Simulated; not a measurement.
# BaF2, r2SCAN: a self-consistent calculation at fixed positions

Program: an electronic-structure code (development build), plane waves with its own PAW datasets. The cell is strained, with displaced atoms. It was generated, and needn't be a real material.

## Input

Lengths are in Å, energies in eV and positions fractional. Keys for the starting density, mixing and convergence are left out.

```yaml
crystal:
  lattice:
    - [0.062079, 3.172142, 3.02087]
    - [3.085085, -0.017244, 3.100194]
    - [3.126041, 3.292422, -0.0582]
  atoms:
    - { symbol: Ba, position: [0.044698, 0.065765, 0.90935] }
    - { symbol: F, position: [0.266368, 0.258696, 0.233051] }
    - { symbol: F, position: [0.733208, 0.723473, 0.772649] }
kpoints:
  mp_grid: { grid: [5, 5, 5], shift: [0.5, 0.0, 0.5] }
magnetization:
  spin_polarized: false
scf:
  occupations: { method: fermi_dirac }
  lower_state_search: "off"
hamiltonian:
  pseudopotentials: { kind: paw }
  xc: r2scan
basis:
  ecutwfc: 500
```

## Result

- Free energy: -7590.3776 eV per cell, -2530.1259 eV per atom (its zero depends on the PAW datasets)
- Energy extrapolated to zero smearing: -7590.3776 eV per cell
- Valence electrons: 24
- k-points at the start of the run: 63
- Spin: not polarised

Electrons near each atom are the smooth valence density's integral over a sphere (radii in Å: Ba 1.40, F 0.96). The spheres may overlap, only waves up to 11 Å⁻¹ are summed, and the values aren't ionic charges.

| Atom | Electrons |
|---|---|
| Ba 1 | 7.38 |
| F 2 | 6.73 |
| F 3 | 6.75 |

Long-wave Fourier components of the smooth valence density, as its integral over the cell times exp(-iG·r), in electrons:

| h k l | d, Å | Re | Im |
|---|---|---|---|
| 0 0 1 | 3.698 | 5.59 | 2.52 |
| 0 1 0 | 3.637 | 2.97 | -1.93 |
| 1 1 1 | 3.612 | 5.72 | -0.51 |
| 1 0 0 | 3.518 | 3.08 | -1.24 |
| 1 0 1 | 3.237 | -7.85 | 1.32 |
| 1 1 0 | 3.087 | -8.26 | -2.98 |
| 0 1 1 | 3.073 | -7.74 | 0.14 |
| 0 1 -1 | 2.285 | 9.88 | -0.79 |
| 1 1 2 | 2.266 | 10.6 | 0.93 |
| 1 -1 0 | 2.193 | 10.3 | -0.29 |
| 2 1 1 | 2.187 | 9.99 | -0.23 |
| 1 2 1 | 2.187 | 9.86 | 0.08 |
| 1 0 -1 | 2.170 | 9.45 | -0.91 |
| 1 0 2 | 1.975 | -0.53 | 0.71 |

This state isn't known to be the ground state.
